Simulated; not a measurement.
# SbCs2F6, r2SCAN: a self-consistent calculation at fixed positions

Program: an electronic-structure code (development build), plane waves with its own PAW datasets. The cell is disordered. It was generated, and needn't be a real material.

## Input

Lengths are in Å, energies in eV and positions fractional. Keys for the starting density, mixing and convergence are left out.

```yaml
crystal:
  lattice:
    - [5.554425, 0.490634, 1.286601]
    - [0.182432, 5.973653, 0.215788]
    - [0.048723, -0.568995, 5.757966]
  atoms:
    - { symbol: Sb, position: [0.760023, 0.558862, 0.419747] }
    - { symbol: Cs, position: [0.118234, 0.872873, 0.685179] }
    - { symbol: Cs, position: [0.356226, 0.390452, 0.097995] }
    - { symbol: F, position: [0.525012, 0.984137, 0.31627] }
    - { symbol: F, position: [0.890442, 0.282401, 0.010114] }
    - { symbol: F, position: [0.14777, 0.363401, 0.673432] }
    - { symbol: F, position: [0.850711, 0.582508, 0.016301] }
    - { symbol: F, position: [0.826275, 0.415075, 0.761036] }
    - { symbol: F, position: [0.723461, 0.183891, 0.347917] }
kpoints:
  mp_grid: { grid: [3, 3, 3], shift: [0.0, 0.5, 0.5] }
magnetization:
  spin_polarized: false
scf:
  occupations: { method: gaussian, width: 0.0224 }
  lower_state_search: "off"
hamiltonian:
  pseudopotentials: { kind: paw }
  xc: r2scan
basis:
  ecutwfc: 500
```

## Result

- Free energy: -22720.4575 eV per cell, -2524.4953 eV per atom (its zero depends on the PAW datasets)
- Energy extrapolated to zero smearing: -22720.4548 eV per cell
- Valence electrons: 75
- k-points at the start of the run: 14
- Spin: not polarised

Electrons near each atom are the smooth valence density's integral over a sphere (radii in Å: Sb 1.40, Cs 1.40, F 0.96). The spheres may overlap, only waves up to 11 Å⁻¹ are summed, and the values aren't ionic charges.

| Atom | Electrons |
|---|---|
| Sb 1 | 12.67 |
| Cs 2 | 6.69 |
| Cs 3 | 6.69 |
| F 4 | 6.62 |
| F 5 | 6.65 |
| F 6 | 6.65 |
| F 7 | 6.69 |
| F 8 | 6.67 |
| F 9 | 6.60 |

Long-wave Fourier components of the smooth valence density, as its integral over the cell times exp(-iG·r), in electrons:

| h k l | d, Å | Re | Im |
|---|---|---|---|
| 0 1 0 | 5.909 | -19.9 | -12.1 |
| 0 0 1 | 5.616 | -4.12 | -3.92 |
| 1 0 0 | 5.522 | 9.78 | 20.5 |
| 1 0 1 | 4.497 | 17.5 | 13.6 |
| 1 1 0 | 4.353 | -9.58 | -14.6 |
| 0 1 -1 | 4.273 | -4.77 | 0.42 |
| 0 1 1 | 3.894 | -4.07 | -11.1 |
| 1 -1 0 | 3.777 | -13.2 | -9.45 |
| 1 1 1 | 3.651 | 7.30 | 3.89 |
| 1 0 -1 | 3.545 | -4.98 | -17.9 |
| 1 -1 1 | 3.510 | -0.15 | 6.94 |
| 1 1 -1 | 3.262 | -3.45 | -1.75 |
| 0 2 0 | 2.955 | 7.99 | 4.41 |
| 1 -1 -1 | 2.858 | 0.29 | -0.35 |

This state isn't known to be the ground state.
